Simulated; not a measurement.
# Sn8Mn8MgCo15, a composed functional: a self-consistent calculation at fixed positions

Program: an electronic-structure code (development build), plane waves with its own PAW datasets. The cell is a crystal's, with a point defect. It was generated, and needn't be a real material.

## Input

Lengths are in Å, energies in eV and positions fractional. Keys for the starting density, mixing and convergence are left out.

```yaml
crystal:
  lattice:
    - [-5.755837, -0.065681, -0.034841]
    - [2.995861, 6.089939, 8.509811]
    - [2.926179, 6.315185, -2.963541]
  atoms:
    - { symbol: Sn, position: [0.75038, 0.368152, 0.123466] }
    - { symbol: Sn, position: [0.007759, 0.746134, 0.249579] }
    - { symbol: Sn, position: [0.758967, 0.874975, 0.627955] }
    - { symbol: Sn, position: [0.499505, 0.997673, 0.992228] }
    - { symbol: Sn, position: [0.248169, 0.118865, 0.374065] }
    - { symbol: Sn, position: [0.00115, 0.247236, 0.749036] }
    - { symbol: Sn, position: [0.51049, 0.510299, 0.504259] }
    - { symbol: Sn, position: [0.245657, 0.621395, 0.87032] }
    - { symbol: Mn, position: [0.991395, 0.004504, 0.987062] }
    - { symbol: Mn, position: [0.984776, 0.500457, 0.501159] }
    - { symbol: Mn, position: [0.536771, 0.748964, 0.259543] }
    - { symbol: Mn, position: [0.76067, 0.119637, 0.393484] }
    - { symbol: Mn, position: [0.478747, 0.25001, 0.739738] }
    - { symbol: Mn, position: [0.234703, 0.377392, 0.130068] }
    - { symbol: Mn, position: [0.743592, 0.628325, 0.873007] }
    - { symbol: Mn, position: [0.242945, 0.875896, 0.619154] }
    - { symbol: Mg, position: [0.864053, 0.188219, 0.063045] }
    - { symbol: Co, position: [0.877294, 0.687675, 0.554538] }
    - { symbol: Co, position: [0.384729, 0.937963, 0.323155] }
    - { symbol: Co, position: [0.613608, 0.317168, 0.436837] }
    - { symbol: Co, position: [0.374344, 0.437462, 0.804864] }
    - { symbol: Co, position: [0.120322, 0.566443, 0.175288] }
    - { symbol: Co, position: [0.616187, 0.822048, 0.931622] }
    - { symbol: Co, position: [0.109757, 0.058951, 0.683888] }
    - { symbol: Co, position: [0.621037, 0.561772, 0.197538] }
    - { symbol: Co, position: [0.867561, 0.937764, 0.317749] }
    - { symbol: Co, position: [0.615024, 0.063456, 0.686908] }
    - { symbol: Co, position: [0.376165, 0.191973, 0.054343] }
    - { symbol: Co, position: [0.151217, 0.316781, 0.438148] }
    - { symbol: Co, position: [0.866849, 0.437113, 0.799887] }
    - { symbol: Co, position: [0.371209, 0.685357, 0.541367] }
    - { symbol: Co, position: [0.136691, 0.809032, 0.943991] }
kpoints:
  mp_grid: { grid: [4, 2, 3], shift: [0.0, 0.5, 0.0] }
magnetization:
  spin_polarized: false
scf:
  occupations: { method: fermi_dirac }
  lower_state_search: "off"
hamiltonian:
  pseudopotentials: { kind: paw }
  xc: { exchange: { b88: 0.23, rpw86: 0.77 }, correlation: vwn5 }
basis:
  ecutwfc: 420
```

## Result

- Free energy: -160147.8136 eV per cell, -5004.6192 eV per atom (its zero depends on the PAW datasets)
- Energy extrapolated to zero smearing: -160146.4471 eV per cell
- Valence electrons: 497
- k-points at the start of the run: 12
- Spin: not polarised

Electrons near each atom are the smooth valence density's integral over a sphere (radii in Å: Sn 1.40, Mn 1.40, Mg 1.40, Co 1.39). The spheres may overlap, only waves up to 11 Å⁻¹ are summed, and the values aren't ionic charges.

| Atom | Electrons |
|---|---|
| Sn 1 | 12.71 |
| Sn 2 | 12.74 |
| Sn 3 | 12.76 |
| Sn 4 | 12.76 |
| Sn 5 | 12.74 |
| Sn 6 | 12.74 |
| Sn 7 | 12.85 |
| Sn 8 | 12.69 |
| Mn 9 | 14.71 |
| Mn 10 | 14.75 |
| Mn 11 | 14.84 |
| Mn 12 | 14.75 |
| Mn 13 | 14.81 |
| Mn 14 | 14.75 |
| Mn 15 | 14.66 |
| Mn 16 | 14.75 |
| Mg 17 | 9.73 |
| Co 18 | 17.11 |
| Co 19 | 16.93 |
| Co 20 | 16.92 |
| Co 21 | 16.95 |
| Co 22 | 16.96 |
| Co 23 | 16.99 |
| Co 24 | 17.08 |
| Co 25 | 16.96 |
| Co 26 | 17.04 |
| Co 27 | 17.04 |
| Co 28 | 17.00 |
| Co 29 | 16.99 |
| Co 30 | 16.99 |
| Co 31 | 17.02 |
| Co 32 | 16.96 |

Long-wave Fourier components of the smooth valence density, as the integral over the cell of the density times exp(-iG·r), in electrons:

| h k l | d, Å | Re | Im |
|---|---|---|---|
| 0 1 0 | 10.267 | -2.46 | 7.76 |
| 0 0 1 | 6.845 | -14.2 | 5.12 |
| 0 1 1 | 6.221 | 4.70 | 7.83 |
| 0 1 -1 | 5.284 | -8.20 | -0.95 |
| 1 -1 -1 | 5.268 | -4.44 | 0.09 |
| 1 0 0 | 5.179 | -6.43 | -2.97 |
| 0 2 0 | 5.134 | 7.55 | 3.85 |
| 1 -1 0 | 5.059 | 6.78 | -4.81 |
| 1 0 -1 | 5.049 | -1.78 | -8.45 |
| 0 2 1 | 4.504 | 1.22 | 7.17 |
| 1 -2 -1 | 4.393 | 9.27 | 0.43 |
| 1 1 0 | 4.285 | -8.93 | 5.32 |
| 1 -2 0 | 4.088 | 5.77 | 8.98 |
| 1 1 -1 | 4.036 | -6.52 | -1.06 |

This state isn't known to be the ground state. Spin polarisation was switched off, and a magnetic state may lie much lower.
